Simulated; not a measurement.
# Hg2Ni4Hf2TiInAu2, PBE: a self-consistent calculation at fixed positions

Program: an electronic-structure code (development build), plane waves with its own PAW datasets. The cell is a stack of two films. It was generated, and needn't be a real material.

## Input

Lengths are in Å, energies in eV and positions fractional. Keys for the starting density, mixing and convergence are left out.

```yaml
crystal:
  lattice:
    - [4.569551, -0.160189, -0.044255]
    - [2.423503, -4.020244, -0.07512]
    - [-0.109885, 0.151934, 11.327561]
  atoms:
    - { symbol: Hg, position: [0.860075, 0.543697, 0.277918] }
    - { symbol: Hg, position: [0.192099, 0.879539, 0.577534] }
    - { symbol: Ni, position: [0.857525, 0.563789, 0.037712] }
    - { symbol: Ni, position: [0.177256, 0.890978, 0.362276] }
    - { symbol: Ni, position: [0.554887, 0.209157, 0.200062] }
    - { symbol: Ni, position: [0.868789, 0.558632, 0.509385] }
    - { symbol: Hf, position: [0.214245, 0.867338, 0.110591] }
    - { symbol: Hf, position: [0.513635, 0.244226, 0.425949] }
    - { symbol: Ti, position: [0.658665, 0.091806, 0.961345] }
    - { symbol: In, position: [0.004189, 0.432619, 0.785113] }
    - { symbol: Au, position: [0.345202, 0.729178, 0.861007] }
    - { symbol: Au, position: [0.668277, 0.080736, 0.696493] }
kpoints:
  mp_grid: { grid: [5, 5, 2], shift: [0.5, 0.5, 0.0] }
magnetization:
  spin_polarized: false
scf:
  occupations: { method: fermi_dirac }
  lower_state_search: "off"
hamiltonian:
  pseudopotentials: { kind: paw }
  xc: pbe
basis:
  ecutwfc: 420
```

## Result

- Free energy: -116825.6714 eV per cell, -9735.4726 eV per atom (its zero depends on the PAW datasets)
- Energy extrapolated to zero smearing: -116825.5102 eV per cell
- Valence electrons: 227
- k-points at the start of the run: 26
- Spin: not polarised

Electrons near each atom are the smooth valence density's integral over a sphere (radii in Å: Hg 1.40, Ni 1.38, Hf 1.40, Ti 1.40, In 1.40, Au 1.40). The spheres may overlap, only waves up to 11 Å⁻¹ are summed, and the values aren't ionic charges.

| Atom | Electrons |
|---|---|
| Hg 1 | 18.75 |
| Hg 2 | 18.87 |
| Ni 3 | 17.72 |
| Ni 4 | 17.74 |
| Ni 5 | 17.66 |
| Ni 6 | 17.60 |
| Hf 7 | 23.93 |
| Hf 8 | 23.98 |
| Ti 9 | 10.91 |
| In 10 | 11.60 |
| Au 11 | 17.99 |
| Au 12 | 18.00 |

Long-wave Fourier components of the smooth valence density, as its integral over the cell times exp(-iG·r), in electrons:

| h k l | d, Å | Re | Im |
|---|---|---|---|
| 0 0 1 | 11.323 | -10.4 | -24.4 |
| 0 0 2 | 5.662 | 9.74 | -0.06 |
| 1 1 0 | 4.070 | 12.2 | 3.18 |
| 0 1 0 | 3.932 | 7.66 | 14.1 |
| 1 1 -1 | 3.867 | 2.63 | -9.46 |
| 1 0 0 | 3.831 | 1.08 | 1.92 |
| 1 1 1 | 3.795 | -0.16 | -12.1 |
| 0 0 3 | 3.774 | -9.45 | -17.5 |
| 0 1 -1 | 3.744 | 2.10 | 10.9 |
| 0 1 1 | 3.685 | -8.33 | 18.2 |
| 1 0 -1 | 3.631 | 1.21 | -1.16 |
| 1 0 1 | 3.626 | -1.74 | 1.44 |
| 1 1 -2 | 3.352 | 3.01 | -7.00 |
| 0 1 -2 | 3.269 | -13.0 | 31.3 |

This state isn't known to be the ground state.
